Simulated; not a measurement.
# Fe4Si2O8, PBE: a self-consistent calculation at fixed positions

Program: an electronic-structure code (development build), plane waves with its own PAW datasets. The cell matches entry 9005823 of the Crystallography Open Database, at 1.045 times its volume per atom.

## Input

Lengths are in Å, energies in eV and positions fractional. Keys for the starting density, mixing and convergence are left out.

```yaml
crystal:
  lattice:
    - [0.0, 4.1869929, 4.1869929]
    - [4.1869929, 0.0, 4.1869929]
    - [4.1869929, 4.1869929, 0.0]
  atoms:
    - { symbol: Fe, position: [0.625, 0.625, 0.625] }
    - { symbol: Fe, position: [0.125, 0.625, 0.625] }
    - { symbol: Fe, position: [0.625, 0.625, 0.125] }
    - { symbol: Fe, position: [0.625, 0.125, 0.625] }
    - { symbol: Si, position: [0.0, 0.0, 0.0] }
    - { symbol: Si, position: [0.25, 0.25, 0.25] }
    - { symbol: O, position: [0.3658, 0.3658, 0.3658] }
    - { symbol: O, position: [0.3474, 0.8842, 0.8842] }
    - { symbol: O, position: [0.3658, 0.3658, 0.9026] }
    - { symbol: O, position: [0.8842, 0.3474, 0.8842] }
    - { symbol: O, position: [0.9026, 0.3658, 0.3658] }
    - { symbol: O, position: [0.8842, 0.8842, 0.8842] }
    - { symbol: O, position: [0.3658, 0.9026, 0.3658] }
    - { symbol: O, position: [0.8842, 0.8842, 0.3474] }
kpoints:
  mp_grid: { grid: [4, 4, 4], shift: [0.0, 0.0, 0.0] }
magnetization:
  spin_polarized: true
scf:
  occupations: { method: fermi_dirac, width: 0.0512 }
hamiltonian:
  pseudopotentials: { kind: paw }
  xc: pbe
basis:
  ecutwfc: 420
```

## Result

- Free energy: -23736.6209 eV per cell, -1695.4729 eV per atom (its zero depends on the PAW datasets)
- Energy extrapolated to zero smearing: -23736.5913 eV per cell
- Valence electrons: 120
- k-points at the start of the run: 8
- Spin: collinear
- Total spin moment of the cell: about 16.0 μB

Electrons near each atom are the smooth valence density's integral over a sphere (radii in Å: Fe 1.40, Si 1.40, O 0.95). The spheres may overlap, only waves up to 11 Å⁻¹ are summed, and the values aren't ionic charges. The spin moments are the program's own, from other spheres that don't overlap.

| Atom | Electrons | Spin moment, μB |
|---|---|---|
| Fe 1 | 15.32 | 3.45 |
| Fe 2 | 15.32 | 3.45 |
| Fe 3 | 15.32 | 3.45 |
| Fe 4 | 15.32 | 3.45 |
| Si 5 | 6.32 | 0.01 |
| Si 6 | 6.32 | 0.01 |
| O 7 | 5.79 | 0.14 |
| O 8 | 5.79 | 0.14 |
| O 9 | 5.79 | 0.14 |
| O 10 | 5.79 | 0.14 |
| O 11 | 5.79 | 0.14 |
| O 12 | 5.79 | 0.14 |
| O 13 | 5.79 | 0.14 |
| O 14 | 5.79 | 0.14 |

Long-wave Fourier components of the smooth valence density, as its integral over the cell times exp(-iG·r), in electrons:

| h k l | d, Å | Re | Im |
|---|---|---|---|
| 0 0 1 | 4.835 | -14.4 | 14.4 |
| 0 1 0 | 4.835 | -14.4 | 14.4 |
| 1 0 0 | 4.835 | -14.4 | 14.4 |
| 1 1 1 | 4.835 | -14.4 | -14.4 |
| 0 1 -1 | 2.961 | 2.18 | 0.00 |
| 1 0 -1 | 2.961 | 2.18 | 0.00 |
| 1 1 2 | 2.961 | 2.18 | 0.00 |
| 1 -1 0 | 2.961 | 2.18 | 0.00 |
| 1 2 1 | 2.961 | 2.18 | 0.00 |
| 2 1 1 | 2.961 | 2.18 | 0.00 |
| 0 1 2 | 2.525 | 15.6 | 15.6 |
| 0 2 1 | 2.525 | 15.6 | 15.6 |
| 1 0 2 | 2.525 | 15.6 | 15.6 |
| 1 1 -1 | 2.525 | 15.6 | -15.6 |

This state isn't known to be the ground state.
